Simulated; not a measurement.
# Ca2Mo2O8, PBE: a self-consistent calculation at fixed positions

Program: an electronic-structure code (development build), plane waves with its own PAW datasets. The cell is strained, with displaced atoms. It was generated, and needn't be a real material.

## Input

Lengths are in Å, energies in eV and positions fractional. Keys for the starting density, mixing and convergence are left out.

```yaml
crystal:
  lattice:
    - [-2.65341177, 5.44922594, 2.74570397]
    - [2.53751983, -5.36369309, 2.53786474]
    - [2.60668626, 5.34184883, -2.56615929]
  atoms:
    - { symbol: Ca, position: [0.61379229, 0.24931033, 0.86309802] }
    - { symbol: Ca, position: [0.39112245, 0.7536338, 0.14199696] }
    - { symbol: Mo, position: [0.12656699, 0.25331823, 0.37638265] }
    - { symbol: Mo, position: [0.87640742, 0.7461107, 0.62396709] }
    - { symbol: O, position: [0.1733281, 0.113054, 0.86678868] }
    - { symbol: O, position: [0.75508447, 0.38616873, 0.56182241] }
    - { symbol: O, position: [0.82782599, 0.88743845, 0.12995142] }
    - { symbol: O, position: [0.24824616, 0.61921174, 0.44211859] }
    - { symbol: O, position: [0.04029429, 0.32320971, 0.71650812] }
    - { symbol: O, position: [0.39199437, 0.17553033, 0.21918545] }
    - { symbol: O, position: [0.95590078, 0.67503773, 0.28275522] }
    - { symbol: O, position: [0.60565801, 0.82572824, 0.78450006] }
kpoints:
  mp_grid: { grid: [4, 5, 4], shift: [0.5, 0.0, 0.0] }
magnetization:
  spin_polarized: false
scf:
  occupations: { method: fermi_dirac }
  lower_state_search: "off"
hamiltonian:
  pseudopotentials: { kind: paw }
  xc: pbe
basis:
  ecutwfc: 420
```

## Result

- Free energy: -18093.0538 eV per cell, -1507.7545 eV per atom (its zero depends on the PAW datasets)
- Energy extrapolated to zero smearing: -18093.0538 eV per cell
- Valence electrons: 96
- k-points at the start of the run: 40
- Spin: not polarised

Electrons near each atom are the smooth valence density's integral over a sphere (radii in Å: Ca 1.40, Mo 1.40, O 0.95). The spheres may overlap, only waves up to 11 Å⁻¹ are summed, and the values aren't ionic charges.

| Atom | Electrons |
|---|---|
| Ca 1 | 8.56 |
| Ca 2 | 8.55 |
| Mo 3 | 14.63 |
| Mo 4 | 14.73 |
| O 5 | 5.92 |
| O 6 | 5.99 |
| O 7 | 5.90 |
| O 8 | 5.95 |
| O 9 | 5.69 |
| O 10 | 5.68 |
| O 11 | 5.69 |
| O 12 | 5.66 |

Long-wave Fourier components of the smooth valence density, as its integral over the cell times exp(-iG·r), in electrons:

| h k l | d, Å | Re | Im |
|---|---|---|---|
| 1 -1 1 | 5.393 | 2.21 | -0.13 |
| 1 0 0 | 4.805 | 10.6 | 0.09 |
| 0 1 -1 | 4.683 | 10.8 | -0.01 |
| 1 -1 0 | 4.656 | 7.15 | -0.14 |
| 0 0 1 | 4.628 | -7.84 | 0.04 |
| 1 0 -1 | 3.735 | -0.01 | 0.12 |
| 0 1 0 | 3.635 | 0.01 | 0.08 |
| 2 -1 0 | 3.113 | 28.1 | -0.72 |
| 1 0 1 | 3.038 | -27.7 | 0.69 |
| 0 1 -2 | 3.030 | -27.1 | -0.18 |
| 2 -1 1 | 3.018 | -5.77 | -0.06 |
| 1 -2 1 | 2.991 | 27.4 | -0.39 |
| 2 -2 1 | 2.958 | 7.52 | 0.09 |
| 1 -1 2 | 2.936 | -7.15 | 0.10 |

This state isn't known to be the ground state.
